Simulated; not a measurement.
# NdRh2Ge2, PBE: a self-consistent calculation at fixed positions

Program: an electronic-structure code (development build), plane waves with its own PAW datasets. The cell is strained, with displaced atoms. It was generated, and needn't be a real material.

## Input

Lengths are in Å, energies in eV and positions fractional. Keys for the starting density, mixing and convergence are left out.

```yaml
crystal:
  lattice:
    - [-0.005129, 4.125938, -0.005203]
    - [4.136425, -0.005129, -0.004993]
    - [2.071877, 2.066896, -5.15589]
  atoms:
    - { symbol: Nd, position: [0.00638, 0.032894, 0.967422] }
    - { symbol: Rh, position: [0.777928, 0.24354, 0.516986] }
    - { symbol: Rh, position: [0.275935, 0.759893, 0.49357] }
    - { symbol: Ge, position: [0.376229, 0.369437, 0.218611] }
    - { symbol: Ge, position: [0.608715, 0.636107, 0.782529] }
kpoints:
  mp_grid: { grid: [5, 5, 4], shift: [0.5, 0.0, 0.0] }
magnetization:
  spin_polarized: false
scf:
  occupations: { method: fermi_dirac }
  lower_state_search: "off"
hamiltonian:
  pseudopotentials: { kind: paw }
  xc: pbe
basis:
  ecutwfc: 420
```

## Result

- Free energy: -28728.8057 eV per cell, -5745.7611 eV per atom (its zero depends on the PAW datasets)
- Energy extrapolated to zero smearing: -28728.5139 eV per cell
- Valence electrons: 76
- k-points at the start of the run: 51
- Spin: not polarised

Electrons near each atom are the smooth valence density's integral over a sphere (radii in Å: Nd 1.40, Rh 1.40, Ge 1.40). The spheres may overlap, only waves up to 11 Å⁻¹ are summed, and the values aren't ionic charges.

| Atom | Electrons |
|---|---|
| Nd 1 | 11.62 |
| Rh 2 | 16.39 |
| Rh 3 | 16.38 |
| Ge 4 | 13.42 |
| Ge 5 | 13.50 |

Long-wave Fourier components of the smooth valence density, as its integral over the cell times exp(-iG·r), in electrons:

| h k l | d, Å | Re | Im |
|---|---|---|---|
| 0 0 1 | 5.151 | -13.7 | 3.07 |
| 0 1 1 | 3.842 | -9.78 | 0.34 |
| 0 1 0 | 3.835 | -4.99 | -1.51 |
| 1 0 1 | 3.833 | -11.1 | 1.05 |
| 1 0 0 | 3.827 | -7.62 | -1.12 |
| 1 -1 0 | 2.925 | 4.43 | 5.60 |
| 1 1 1 | 2.917 | 4.46 | 4.68 |
| 0 1 2 | 2.645 | 9.31 | 1.09 |
| 1 0 2 | 2.643 | 15.5 | 1.58 |
| 0 1 -1 | 2.639 | 13.2 | -2.38 |
| 1 0 -1 | 2.636 | 15.5 | -1.03 |
| 0 0 2 | 2.575 | 6.74 | 0.97 |
| 1 -1 1 | 2.543 | 24.1 | -1.52 |
| 1 -1 -1 | 2.543 | 28.5 | -2.12 |

This state isn't known to be the ground state.
